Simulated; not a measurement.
# Ru2Br2Al, HSE06: a self-consistent calculation at fixed positions

Program: an electronic-structure code (development build), plane waves with its own PAW datasets. The cell is a known structure type with other elements put in, at an estimated volume. It was generated, and needn't be a real material.

## Input

Lengths are in Å, energies in eV and positions fractional. Keys for the starting density, mixing and convergence are left out.

```yaml
crystal:
  lattice:
    - [0.0, 4.453289, 0.0]
    - [4.453289, 0.0, 0.0]
    - [2.226645, 2.226645, -5.175042]
  atoms:
    - { symbol: Ru, position: [0.75, 0.25, 0.5] }
    - { symbol: Ru, position: [0.25, 0.75, 0.5] }
    - { symbol: Br, position: [0.375, 0.375, 0.25] }
    - { symbol: Br, position: [0.625, 0.625, 0.75] }
    - { symbol: Al, position: [0.0, 0.0, 0.0] }
kpoints:
  mp_grid: { grid: [3, 3, 2], shift: [0, 0, 0] }
magnetization:
  spin_polarized: false
scf:
  occupations: { method: gaussian, width: 0.0106 }
hamiltonian:
  pseudopotentials: { kind: paw }
  xc: hse06
basis:
  ecutwfc: 420
```

## Result

The hybrid ran on the mesh above. Its free energy and density were then corrected to a 5×5×4 mesh, by adding the change that a PBE run showed between the two meshes.

- Free energy: -17862.6636 eV per cell, -3572.5327 eV per atom (its zero depends on the PAW datasets)
- Valence electrons: 49
- k-points at the start of the run: 8
- Spin: not polarised

Electrons near each atom are the smooth valence density's integral over a sphere (radii in Å: Ru 1.40, Br 1.40, Al 1.40). The spheres may overlap, only waves up to 11 Å⁻¹ are summed, and the values aren't ionic charges.

| Atom | Electrons |
|---|---|
| Ru 1 | 14.97 |
| Ru 2 | 14.97 |
| Br 3 | 6.29 |
| Br 4 | 6.29 |
| Al 5 | 1.60 |

Long-wave Fourier components of the smooth valence density, as its integral over the cell times exp(-iG·r), in electrons:

| h k l | d, Å | Re | Im |
|---|---|---|---|
| 0 0 1 | 5.175 | -25.0 | 0.00 |
| 0 1 0 | 4.091 | -4.80 | 0.00 |
| 0 1 1 | 4.091 | -4.79 | 0.00 |
| 1 0 0 | 4.091 | -4.80 | 0.00 |
| 1 0 1 | 4.091 | -4.79 | 0.00 |
| 1 -1 0 | 3.149 | -13.7 | 0.00 |
| 1 1 1 | 3.149 | -13.6 | 0.00 |
| 0 1 2 | 2.727 | 3.39 | 0.00 |
| 0 1 -1 | 2.727 | 3.38 | 0.00 |
| 1 0 2 | 2.727 | 3.39 | 0.00 |
| 1 0 -1 | 2.727 | 3.38 | 0.00 |
| 1 -1 1 | 2.690 | 17.5 | 0.00 |
| 1 1 0 | 2.690 | 17.6 | 0.00 |
| 1 1 2 | 2.690 | 17.6 | 0.00 |

This state isn't known to be the ground state.
